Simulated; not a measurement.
# N2Sb3Ga, a composed functional: a self-consistent calculation at fixed positions

Program: an electronic-structure code (development build), plane waves with its own PAW datasets. The cell is a crystal's, with a point defect. It was generated, and needn't be a real material.

## Input

Lengths are in Å, energies in eV and positions fractional. Keys for the starting density, mixing and convergence are left out.

```yaml
crystal:
  lattice:
    - [1.844236, 3.055586, -4.639065]
    - [-1.890062, 3.114932, 0.022416]
    - [1.915825, 3.162694, 4.740239]
  atoms:
    - { symbol: "N", position: [0.972568, 0.01979, 0.998398] }
    - { symbol: "N", position: [0.45935, 0.005139, 0.517044] }
    - { symbol: Sb, position: [0.058583, 0.298239, 0.264551] }
    - { symbol: Sb, position: [0.527312, 0.35243, 0.777319] }
    - { symbol: Ga, position: [0.447847, 0.731375, 0.222758] }
    - { symbol: Sb, position: [0.915785, 0.706419, 0.693532] }
kpoints:
  mp_grid: { grid: [4, 6, 4], shift: [0.5, 0.0, 0.0] }
magnetization:
  spin_polarized: false
scf:
  occupations: { method: fermi_dirac }
  lower_state_search: "off"
hamiltonian:
  pseudopotentials: { kind: paw }
  xc: { exchange: { slater: 0.33, rpw86: 0.67 }, correlation: lyp }
total_charge: -1
basis:
  ecutwfc: 420
```

## Result

- Free energy: -23850.7015 eV per cell, -3975.1169 eV per atom (its zero depends on the PAW datasets)
- Energy extrapolated to zero smearing: -23850.6626 eV per cell
- Valence electrons: 69
- k-points at the start of the run: 48
- Spin: not polarised

Electrons near each atom are the smooth valence density's integral over a sphere (radii in Å: N 1.02, Sb 1.40, Ga 1.40). The spheres may overlap, only waves up to 11 Å⁻¹ are summed, and the values aren't ionic charges.

| Atom | Electrons |
|---|---|
| N 1 | 4.77 |
| N 2 | 4.83 |
| Sb 3 | 13.33 |
| Sb 4 | 13.25 |
| Ga 5 | 12.04 |
| Sb 6 | 13.22 |

Long-wave Fourier components of the smooth valence density, as its integral over the cell times exp(-iG·r), in electrons:

| h k l | d, Å | Re | Im |
|---|---|---|---|
| 0 0 1 | 5.371 | -1.33 | 0.76 |
| 1 0 0 | 5.247 | -0.66 | -0.10 |
| 1 0 -1 | 4.688 | 15.0 | 2.75 |
| 0 1 1 | 3.408 | -0.90 | -6.19 |
| 1 1 0 | 3.378 | -1.71 | -3.55 |
| 0 1 0 | 3.229 | -4.96 | 1.38 |
| 1 0 1 | 3.219 | -12.0 | -1.85 |
| 1 1 1 | 3.111 | -15.9 | 0.83 |
| 1 0 -2 | 2.840 | 0.82 | 3.37 |
| 2 0 -1 | 2.785 | 5.28 | -0.93 |
| 0 0 2 | 2.685 | -23.4 | -4.52 |
| 1 1 -1 | 2.661 | 34.4 | -2.29 |
| 1 -1 -1 | 2.658 | -24.9 | -2.47 |
| 2 0 0 | 2.624 | 29.3 | 6.58 |

This state isn't known to be the ground state.
